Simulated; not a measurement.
# O3TiBi, r2SCANh: a self-consistent calculation at fixed positions

Program: an electronic-structure code (development build), plane waves with its own PAW datasets. The cell is a known structure type with other elements put in, then strained and with its atoms displaced. It was generated, and needn't be a real material.

## Input

Lengths are in Å, energies in eV and positions fractional. Keys for the starting density, mixing and convergence are left out.

```yaml
crystal:
  lattice:
    - [3.995897, -0.030819, -0.010542]
    - [-0.030819, 3.96366, 0.005746]
    - [-0.010542, 0.005746, 3.895251]
  atoms:
    - { symbol: O, position: [0.495793, 0.503216, 0.000903], spin: 0.0 }
    - { symbol: O, position: [0.000737, 0.485975, 0.51117], spin: 0.0 }
    - { symbol: O, position: [0.499064, 0.012073, 0.502393], spin: 0.0 }
    - { symbol: Ti, position: [0.491157, 0.490841, 0.504371], spin: 1.0 }
    - { symbol: Bi, position: [0.988007, 0.007666, 0.990658], spin: 0.0 }
kpoints:
  mp_grid: { grid: [5, 5, 5], shift: [0, 0, 0] }
magnetization:
  spin_polarized: true
scf:
  occupations: { method: fermi_dirac }
hamiltonian:
  pseudopotentials: { kind: paw }
  xc: r2scanh
basis:
  ecutwfc: 500
```

## Result

- Free energy: -16621.5941 eV per cell, -3324.3188 eV per atom (its zero depends on the PAW datasets)
- Energy extrapolated to zero smearing: -16621.5694 eV per cell
- Valence electrons: 45
- k-points at the start of the run: 63
- Spin: collinear
- Total spin moment of the cell: about -0.1 μB

Electrons near each atom are the smooth valence density's integral over a sphere (radii in Å: O 0.95, Ti 1.40, Bi 1.40). The spheres may overlap, only waves up to 11 Å⁻¹ are summed, and the values aren't ionic charges. The spin moments are the program's own, from other spheres that don't overlap.

| Atom | Electrons | Spin moment, μB |
|---|---|---|
| O 1 | 5.75 | -0.01 |
| O 2 | 5.72 | 0.00 |
| O 3 | 5.73 | 0.00 |
| Ti 4 | 11.88 | 0.00 |
| Bi 5 | 12.45 | -0.02 |

Long-wave Fourier components of the smooth valence density, as its integral over the cell times exp(-iG·r), in electrons:

| h k l | d, Å | Re | Im |
|---|---|---|---|
| 1 0 0 | 3.995 | -3.83 | 0.07 |
| 0 1 0 | 3.963 | -3.81 | -1.72 |
| 0 0 1 | 3.895 | -3.84 | 1.21 |
| 1 -1 0 | 2.836 | 9.80 | 1.13 |
| 1 0 -1 | 2.796 | 9.64 | 0.36 |
| 1 1 0 | 2.792 | 9.64 | 0.95 |
| 0 1 1 | 2.782 | 9.60 | 0.87 |
| 1 0 1 | 2.782 | 9.55 | 1.34 |
| 0 1 -1 | 2.774 | 9.46 | 0.83 |
| 1 -1 -1 | 2.299 | 10.8 | 0.68 |
| 1 -1 1 | 2.286 | 10.6 | 0.98 |
| 1 1 -1 | 2.271 | 10.7 | -0.57 |
| 1 1 1 | 2.268 | 10.6 | -0.27 |
| 2 0 0 | 1.998 | 18.2 | 1.36 |

This state isn't known to be the ground state. A hybrid can settle in a wrong state on a partly filled d or f shell, so these values are doubtful.
